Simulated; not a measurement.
# Cl6HfTe3, r2SCAN: a self-consistent calculation at fixed positions

Program: an electronic-structure code (development build), plane waves with its own PAW datasets. The cell is a crystal's, with a point defect. It was generated, and needn't be a real material.

## Input

Lengths are in Å, energies in eV and positions fractional. Keys for the starting density, mixing and convergence are left out.

```yaml
crystal:
  lattice:
    - [6.663116, 0.005738, -0.040768]
    - [0.621746, 6.577949, -0.017364]
    - [1.869999, 1.93131, 7.106056]
  atoms:
    - { symbol: Cl, position: [0.114915, 0.654071, 0.106491] }
    - { symbol: Cl, position: [0.875559, 0.342804, 0.893365] }
    - { symbol: Hf, position: [0.00722, 0.00629, 0.010841] }
    - { symbol: Cl, position: [0.212149, 0.010368, 0.705895] }
    - { symbol: Cl, position: [0.790758, 0.987247, 0.305992] }
    - { symbol: Cl, position: [0.267486, 0.126835, 0.072151] }
    - { symbol: Cl, position: [0.722733, 0.875587, 0.920024] }
    - { symbol: Te, position: [0.520536, 0.423643, 0.281746] }
    - { symbol: Te, position: [0.500509, 0.574898, 0.718768] }
    - { symbol: Te, position: [0.731632, 0.312846, 0.522677] }
kpoints:
  mp_grid: { grid: [3, 3, 3], shift: [0.5, 0.0, 0.0] }
magnetization:
  spin_polarized: false
scf:
  occupations: { method: fermi_dirac }
  lower_state_search: "off"
hamiltonian:
  pseudopotentials: { kind: paw }
  xc: r2scan
total_charge: 1
basis:
  ecutwfc: 500
```

## Result

- Free energy: -43231.4973 eV per cell, -4323.1497 eV per atom (its zero depends on the PAW datasets)
- Energy extrapolated to zero smearing: -43231.3941 eV per cell
- Valence electrons: 115
- k-points at the start of the run: 14
- Spin: not polarised

Electrons near each atom are the smooth valence density's integral over a sphere (radii in Å: Cl 1.28, Hf 1.40, Te 1.40). The spheres may overlap, only waves up to 11 Å⁻¹ are summed, and the values aren't ionic charges.

| Atom | Electrons |
|---|---|
| Cl 1 | 6.26 |
| Cl 2 | 6.26 |
| Hf 3 | 24.41 |
| Cl 4 | 6.23 |
| Cl 5 | 6.27 |
| Cl 6 | 6.36 |
| Cl 7 | 6.18 |
| Te 8 | 13.86 |
| Te 9 | 13.71 |
| Te 10 | 13.97 |

Long-wave Fourier components of the smooth valence density, as its integral over the cell times exp(-iG·r), in electrons:

| h k l | d, Å | Re | Im |
|---|---|---|---|
| 0 0 1 | 7.121 | 21.1 | 0.84 |
| 1 0 0 | 6.464 | 4.42 | 14.5 |
| 0 1 0 | 6.352 | 7.39 | -13.6 |
| 0 1 1 | 5.503 | 23.5 | 9.00 |
| 1 0 1 | 5.430 | 33.3 | -16.7 |
| 1 1 1 | 4.678 | 21.6 | 0.86 |
| 1 1 0 | 4.603 | 50.2 | -6.65 |
| 1 -1 0 | 4.462 | 30.5 | -7.70 |
| 1 0 -1 | 4.328 | 30.3 | -11.2 |
| 0 1 -1 | 4.226 | 34.4 | 11.4 |
| 1 -1 -1 | 3.829 | 28.9 | 7.30 |
| 1 -1 1 | 3.735 | 15.6 | 3.31 |
| 0 0 2 | 3.561 | 9.61 | -4.73 |
| 0 1 2 | 3.520 | 30.0 | -10.9 |

This state isn't known to be the ground state.
